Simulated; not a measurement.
# Na2Cs2Se6Zn2, revPBE: a self-consistent calculation at fixed positions

Program: an electronic-structure code (development build), plane waves with its own PAW datasets. The cell is a known structure type with other elements put in, at an estimated volume. It was generated, and needn't be a real material.

## Input

Lengths are in Å, energies in eV and positions fractional. Keys for the starting density, mixing and convergence are left out.

```yaml
crystal:
  lattice:
    - [4.071272, 0.0, 0.0]
    - [2.035636, -7.866096, 0.0]
    - [0.0, 0.0, -10.769691]
  atoms:
    - { symbol: Na, position: [0.0, 0.0, 0.0] }
    - { symbol: Na, position: [0.0, 0.0, 0.5] }
    - { symbol: Cs, position: [0.74146, 0.51708, 0.75] }
    - { symbol: Cs, position: [0.25854, 0.48292, 0.25] }
    - { symbol: Se, position: [0.38274, 0.23452, 0.94461] }
    - { symbol: Se, position: [0.61726, 0.76548, 0.44461] }
    - { symbol: Se, position: [0.61726, 0.76548, 0.05539] }
    - { symbol: Se, position: [0.38274, 0.23452, 0.55539] }
    - { symbol: Se, position: [0.05479, 0.89042, 0.75] }
    - { symbol: Se, position: [0.94521, 0.10958, 0.25] }
    - { symbol: Zn, position: [0.46031, 0.07938, 0.75] }
    - { symbol: Zn, position: [0.53969, 0.92062, 0.25] }
kpoints:
  mp_grid: { grid: [5, 3, 2], shift: [0.0, 0.0, 0.5] }
magnetization:
  spin_polarized: false
scf:
  occupations: { method: fermi_dirac }
  lower_state_search: "off"
hamiltonian:
  pseudopotentials: { kind: paw }
  xc: revpbe
basis:
  ecutwfc: 420
```

## Result

- Free energy: -53824.8597 eV per cell, -4485.4050 eV per atom (its zero depends on the PAW datasets)
- Energy extrapolated to zero smearing: -53824.6409 eV per cell
- Valence electrons: 156
- k-points at the start of the run: 8
- Spin: not polarised

Electrons near each atom are the smooth valence density's integral over a sphere (radii in Å: Na 1.40, Cs 1.40, Se 1.40, Zn 1.40). The spheres may overlap, only waves up to 11 Å⁻¹ are summed, and the values aren't ionic charges.

| Atom | Electrons |
|---|---|
| Na 1 | 8.40 |
| Na 2 | 8.40 |
| Cs 3 | 6.69 |
| Cs 4 | 6.69 |
| Se 5 | 14.90 |
| Se 6 | 14.90 |
| Se 7 | 14.90 |
| Se 8 | 14.90 |
| Se 9 | 14.96 |
| Se 10 | 14.96 |
| Zn 11 | 11.34 |
| Zn 12 | 11.34 |

Long-wave Fourier components of the smooth valence density, as its integral over the cell times exp(-iG·r), in electrons:

| h k l | d, Å | Re | Im |
|---|---|---|---|
| 0 1 0 | 7.866 | 50.9 | 0.00 |
| 0 1 1 | 6.352 | 10.2 | 0.00 |
| 0 1 -1 | 6.352 | -10.2 | 0.00 |
| 0 0 2 | 5.385 | -2.18 | 0.00 |
| 0 1 2 | 4.443 | -8.41 | 0.00 |
| 0 1 -2 | 4.443 | -8.41 | 0.00 |
| 1 0 0 | 3.941 | -17.9 | 0.00 |
| 1 1 0 | 3.941 | -17.9 | 0.00 |
| 0 2 0 | 3.933 | -10.8 | 0.00 |
| 1 0 1 | 3.701 | 15.7 | 0.00 |
| 1 0 -1 | 3.701 | -15.7 | 0.00 |
| 1 1 1 | 3.701 | -15.7 | 0.00 |
| 1 1 -1 | 3.701 | 15.7 | 0.00 |
| 0 2 1 | 3.694 | -3.52 | 0.00 |

This state isn't known to be the ground state.
